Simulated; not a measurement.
# Te4In4Br4, PBE: a self-consistent calculation at fixed positions

Program: an electronic-structure code (development build), plane waves with its own PAW datasets. The cell is strained, with displaced atoms. It was generated, and needn't be a real material.

## Input

Lengths are in Å, energies in eV and positions fractional. Keys for the starting density, mixing and convergence are left out.

```yaml
crystal:
  lattice:
    - [7.32201, -0.005377, -0.010103]
    - [-0.005543, 7.550782, 0.017666]
    - [3.460003, 0.014688, 7.350629]
  atoms:
    - { symbol: Te, position: [0.785969, 0.133675, 0.440539] }
    - { symbol: Te, position: [0.723365, 0.608418, 0.06964] }
    - { symbol: Te, position: [0.229636, 0.861085, 0.564684] }
    - { symbol: Te, position: [0.275647, 0.363866, 0.936022] }
    - { symbol: In, position: [0.859971, 0.307055, 0.116274] }
    - { symbol: In, position: [0.664644, 0.799416, 0.373182] }
    - { symbol: In, position: [0.142418, 0.705054, 0.888906] }
    - { symbol: In, position: [0.342382, 0.197493, 0.62392] }
    - { symbol: Br, position: [0.775614, 0.100693, 0.914127] }
    - { symbol: Br, position: [0.74024, 0.60449, 0.568832] }
    - { symbol: Br, position: [0.219986, 0.894957, 0.082198] }
    - { symbol: Br, position: [0.262896, 0.390326, 0.429951] }
kpoints:
  mp_grid: { grid: [3, 3, 3], shift: [0.5, 0.0, 0.0] }
magnetization:
  spin_polarized: false
scf:
  occupations: { method: fermi_dirac }
  lower_state_search: "off"
hamiltonian:
  pseudopotentials: { kind: paw }
  xc: pbe
basis:
  ecutwfc: 420
```

## Result

- Free energy: -61449.6739 eV per cell, -5120.8062 eV per atom (its zero depends on the PAW datasets)
- Energy extrapolated to zero smearing: -61449.6739 eV per cell
- Valence electrons: 144
- k-points at the start of the run: 14
- Spin: not polarised

Electrons near each atom are the smooth valence density's integral over a sphere (radii in Å: Te 1.40, In 1.40, Br 1.40). The spheres may overlap, only waves up to 11 Å⁻¹ are summed, and the values aren't ionic charges.

| Atom | Electrons |
|---|---|
| Te 1 | 14.10 |
| Te 2 | 14.20 |
| Te 3 | 14.14 |
| Te 4 | 14.16 |
| In 5 | 11.58 |
| In 6 | 11.53 |
| In 7 | 11.57 |
| In 8 | 11.55 |
| Br 9 | 6.08 |
| Br 10 | 6.14 |
| Br 11 | 6.15 |
| Br 12 | 6.14 |

Long-wave Fourier components of the smooth valence density, as its integral over the cell times exp(-iG·r), in electrons:

| h k l | d, Å | Re | Im |
|---|---|---|---|
| 0 1 0 | 7.551 | -1.56 | -1.19 |
| 0 0 1 | 7.355 | 0.28 | -0.36 |
| 1 0 0 | 6.629 | 3.84 | -0.04 |
| 1 0 1 | 6.479 | 48.7 | -1.37 |
| 0 1 1 | 5.281 | -26.6 | 0.81 |
| 0 1 -1 | 5.256 | -29.2 | -2.94 |
| 1 -1 0 | 4.990 | 0.65 | -1.83 |
| 1 1 0 | 4.973 | 0.30 | -2.09 |
| 1 1 1 | 4.919 | -17.8 | -0.47 |
| 1 -1 1 | 4.915 | 15.4 | -3.28 |
| 1 0 -1 | 4.129 | -20.5 | 0.23 |
| 1 0 2 | 4.021 | 1.10 | -0.22 |
| 0 2 0 | 3.775 | -27.0 | 0.92 |
| 0 0 2 | 3.678 | 41.7 | -0.98 |

This state isn't known to be the ground state.
